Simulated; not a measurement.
# Nb4Sb8Ni4, PBE: a self-consistent calculation at fixed positions

Program: an electronic-structure code (development build), plane waves with its own PAW datasets. The cell is a known structure type with other elements put in, then strained and with its atoms displaced. It was generated, and needn't be a real material.

## Input

Lengths are in Å, energies in eV and positions fractional. Keys for the starting density, mixing and convergence are left out.

```yaml
crystal:
  lattice:
    - [6.141041, 0.053863, 0.028955]
    - [0.033617, 3.772552, -0.032079]
    - [0.064334, -0.114205, 13.615104]
  atoms:
    - { symbol: Nb, position: [0.044546, 0.235786, 0.14628] }
    - { symbol: Nb, position: [0.494245, 0.779376, 0.676787] }
    - { symbol: Nb, position: [0.488926, 0.212676, 0.320372] }
    - { symbol: Nb, position: [0.980604, 0.739054, 0.827471] }
    - { symbol: Sb, position: [0.157263, 0.236389, 0.704218] }
    - { symbol: Sb, position: [0.342612, 0.759315, 0.192466] }
    - { symbol: Sb, position: [0.642677, 0.258049, 0.817293] }
    - { symbol: Sb, position: [0.866848, 0.79885, 0.304843] }
    - { symbol: Ni, position: [0.015302, 0.239979, 0.430164] }
    - { symbol: Ni, position: [0.495896, 0.785338, 0.890164] }
    - { symbol: Ni, position: [0.560405, 0.224234, 0.086926] }
    - { symbol: Ni, position: [0.008035, 0.711723, 0.590921] }
    - { symbol: Sb, position: [0.2134, 0.20367, 0.960089] }
    - { symbol: Sb, position: [0.312539, 0.754364, 0.449004] }
    - { symbol: Sb, position: [0.717204, 0.236565, 0.532806] }
    - { symbol: Sb, position: [0.845163, 0.78552, 0.033356] }
kpoints:
  mp_grid: { grid: [3, 5, 2], shift: [0.5, 0.0, 0.5] }
magnetization:
  spin_polarized: false
scf:
  occupations: { method: fermi_dirac, width: 0.0441 }
  lower_state_search: "off"
hamiltonian:
  pseudopotentials: { kind: paw }
  xc: pbe
basis:
  ecutwfc: 420
```

## Result

- Free energy: -93443.8850 eV per cell, -5840.2428 eV per atom (its zero depends on the PAW datasets)
- Energy extrapolated to zero smearing: -93443.8578 eV per cell
- Valence electrons: 244
- k-points at the start of the run: 15
- Spin: not polarised

Electrons near each atom are the smooth valence density's integral over a sphere (radii in Å: Nb 1.40, Sb 1.40, Ni 1.38). The spheres may overlap, only waves up to 11 Å⁻¹ are summed, and the values aren't ionic charges.

| Atom | Electrons |
|---|---|
| Nb 1 | 11.51 |
| Nb 2 | 11.25 |
| Nb 3 | 11.39 |
| Nb 4 | 11.38 |
| Sb 5 | 13.38 |
| Sb 6 | 13.43 |
| Sb 7 | 13.54 |
| Sb 8 | 13.16 |
| Ni 9 | 17.81 |
| Ni 10 | 18.00 |
| Ni 11 | 17.54 |
| Ni 12 | 17.57 |
| Sb 13 | 13.27 |
| Sb 14 | 13.25 |
| Sb 15 | 13.23 |
| Sb 16 | 13.34 |

Long-wave Fourier components of the smooth valence density, as its integral over the cell times exp(-iG·r), in electrons:

| h k l | d, Å | Re | Im |
|---|---|---|---|
| 0 0 1 | 13.613 | 2.74 | 4.05 |
| 0 0 2 | 6.807 | 12.0 | 3.36 |
| 1 0 0 | 6.140 | 3.89 | -2.61 |
| 1 0 1 | 5.617 | -29.4 | 2.69 |
| 1 0 -1 | 5.577 | -26.5 | 4.87 |
| 1 0 2 | 4.581 | 10.9 | -3.00 |
| 0 0 3 | 4.538 | -10.9 | -7.04 |
| 1 0 -2 | 4.537 | 12.6 | 13.7 |
| 0 1 0 | 3.772 | 17.5 | -0.77 |
| 1 0 3 | 3.666 | 6.37 | -6.81 |
| 0 1 -1 | 3.651 | 19.3 | 3.99 |
| 1 0 -3 | 3.633 | 7.05 | 0.99 |
| 0 1 1 | 3.619 | -3.21 | -7.46 |
| 0 0 4 | 3.403 | -19.7 | -4.05 |

This state isn't known to be the ground state.
